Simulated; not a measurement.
# TaAs2Re, PBE0: a self-consistent calculation at fixed positions

Program: an electronic-structure code (development build), plane waves with its own PAW datasets. The cell is a known structure type with other elements put in, at an estimated volume. It was generated, and needn't be a real material.

## Input

Lengths are in Å, energies in eV and positions fractional. Keys for the starting density, mixing and convergence are left out.

```yaml
crystal:
  lattice:
    - [3.1417, 0.0, 0.0]
    - [-1.57085, 2.720794, 0.0]
    - [0.0, 0.0, 8.539213]
  atoms:
    - { symbol: Ta, position: [0.3333, 0.6667, 0.5] }
    - { symbol: As, position: [0.0, 0.0, 0.31] }
    - { symbol: As, position: [0.0, 0.0, 0.69] }
    - { symbol: Re, position: [0.0, 0.0, 0.0] }
kpoints:
  mp_grid: { grid: [4, 4, 1], shift: [0, 0, 0] }
magnetization:
  spin_polarized: false
scf:
  occupations: { method: gaussian, width: 0.0603 }
hamiltonian:
  pseudopotentials: { kind: paw }
  xc: pbe0
basis:
  ecutwfc: 420
```

## Result

The hybrid ran on the mesh above. Its free energy and density were then corrected to a 7×7×2 mesh, by adding the change that a PBE run showed between the two meshes.

- Free energy: -30507.6635 eV per cell, -7626.9159 eV per atom (its zero depends on the PAW datasets)
- Valence electrons: 58
- k-points at the start of the run: 7
- Spin: not polarised

Electrons near each atom are the smooth valence density's integral over a sphere (radii in Å: Ta 1.40, As 1.40, Re 1.40). The spheres may overlap, only waves up to 11 Å⁻¹ are summed, and the values aren't ionic charges.

| Atom | Electrons |
|---|---|
| Ta 1 | 11.92 |
| As 2 | 14.55 |
| As 3 | 14.55 |
| Re 4 | 13.08 |

Long-wave Fourier components of the smooth valence density, as its integral over the cell times exp(-iG·r), in electrons:

| h k l | d, Å | Re | Im |
|---|---|---|---|
| 0 0 1 | 8.539 | -8.43 | 0.00 |
| 0 0 2 | 4.270 | 2.36 | 0.00 |
| 0 0 3 | 2.846 | 19.0 | 0.00 |
| 0 1 0 | 2.721 | 23.0 | 5.11 |
| 1 0 0 | 2.721 | 23.0 | -5.11 |
| 1 -1 0 | 2.721 | 23.0 | 5.10 |
| 0 1 1 | 2.592 | 2.81 | -4.74 |
| 0 1 -1 | 2.592 | 2.81 | -4.74 |
| 1 0 1 | 2.592 | 2.81 | 4.74 |
| 1 0 -1 | 2.592 | 2.81 | 4.74 |
| 1 -1 1 | 2.592 | 2.80 | -4.73 |
| 1 -1 -1 | 2.592 | 2.80 | -4.73 |
| 0 1 2 | 2.295 | -8.45 | 3.83 |
| 0 1 -2 | 2.295 | -8.45 | 3.83 |

A later search on this cell and these settings reached a state 16 meV per atom lower, so the state above isn't the ground state.
